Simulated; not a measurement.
# Hf2In2Te8, PBE: a self-consistent calculation at fixed positions

Program: an electronic-structure code (development build), plane waves with its own PAW datasets. The cell is a known structure type with other elements put in, then strained and with its atoms displaced. It was generated, and needn't be a real material.

## Input

Lengths are in Å, energies in eV and positions fractional. Keys for the starting density, mixing and convergence are left out.

```yaml
crystal:
  lattice:
    - [4.019709, 0.116882, 0.093175]
    - [1.775577, -8.242529, -0.049865]
    - [-0.25692, -0.132687, -11.084904]
  atoms:
    - { symbol: Hf, position: [0.600783, 0.703037, 0.743055] }
    - { symbol: Hf, position: [0.386411, 0.305875, 0.275237] }
    - { symbol: In, position: [0.138404, 0.566343, 0.445934] }
    - { symbol: In, position: [0.735214, 0.472363, 0.977685] }
    - { symbol: Te, position: [0.05086, 0.978046, 0.730215] }
    - { symbol: Te, position: [0.01303, 0.044406, 0.247513] }
    - { symbol: Te, position: [0.129097, 0.834381, 0.963662] }
    - { symbol: Te, position: [0.950256, 0.240411, 0.489099] }
    - { symbol: Te, position: [0.24972, 0.44422, 0.707932] }
    - { symbol: Te, position: [0.741381, 0.549857, 0.205667] }
    - { symbol: Te, position: [0.389807, 0.201016, 0.00675] }
    - { symbol: Te, position: [0.607686, 0.787883, 0.484029] }
kpoints:
  mp_grid: { grid: [5, 2, 2], shift: [0.0, 0.0, 0.5] }
magnetization:
  spin_polarized: false
scf:
  occupations: { method: gaussian, width: 0.2977 }
  lower_state_search: "off"
hamiltonian:
  pseudopotentials: { kind: paw }
  xc: pbe
basis:
  ecutwfc: 420
```

## Result

- Free energy: -98481.6266 eV per cell, -8206.8022 eV per atom (its zero depends on the PAW datasets)
- Energy extrapolated to zero smearing: -98481.4994 eV per cell
- Valence electrons: 206
- k-points at the start of the run: 10
- Spin: not polarised

Electrons near each atom are the smooth valence density's integral over a sphere (radii in Å: Hf 1.40, In 1.40, Te 1.40). The spheres may overlap, only waves up to 11 Å⁻¹ are summed, and the values aren't ionic charges.

| Atom | Electrons |
|---|---|
| Hf 1 | 23.76 |
| Hf 2 | 23.83 |
| In 3 | 11.56 |
| In 4 | 11.45 |
| Te 5 | 14.06 |
| Te 6 | 14.03 |
| Te 7 | 13.99 |
| Te 8 | 14.03 |
| Te 9 | 14.12 |
| Te 10 | 14.25 |
| Te 11 | 14.04 |
| Te 12 | 14.19 |

Long-wave Fourier components of the smooth valence density, as its integral over the cell times exp(-iG·r), in electrons:

| h k l | d, Å | Re | Im |
|---|---|---|---|
| 0 0 1 | 11.074 | -6.20 | -1.94 |
| 0 1 0 | 8.289 | -20.9 | -1.11 |
| 0 1 1 | 6.706 | -36.8 | 1.60 |
| 0 1 -1 | 6.568 | 47.8 | -7.34 |
| 0 0 2 | 5.537 | -22.8 | 6.61 |
| 0 1 2 | 4.651 | 5.67 | 1.48 |
| 0 1 -2 | 4.559 | 6.17 | -1.86 |
| 0 2 0 | 4.145 | -15.1 | 3.16 |
| 1 0 0 | 3.950 | -3.88 | -8.56 |
| 0 2 1 | 3.909 | 8.03 | 2.18 |
| 0 2 -1 | 3.854 | 14.8 | 3.52 |
| 1 1 0 | 3.850 | -2.45 | -15.2 |
| 1 0 -1 | 3.781 | -6.14 | -1.10 |
| 0 0 3 | 3.691 | 16.2 | -5.39 |

This state isn't known to be the ground state.
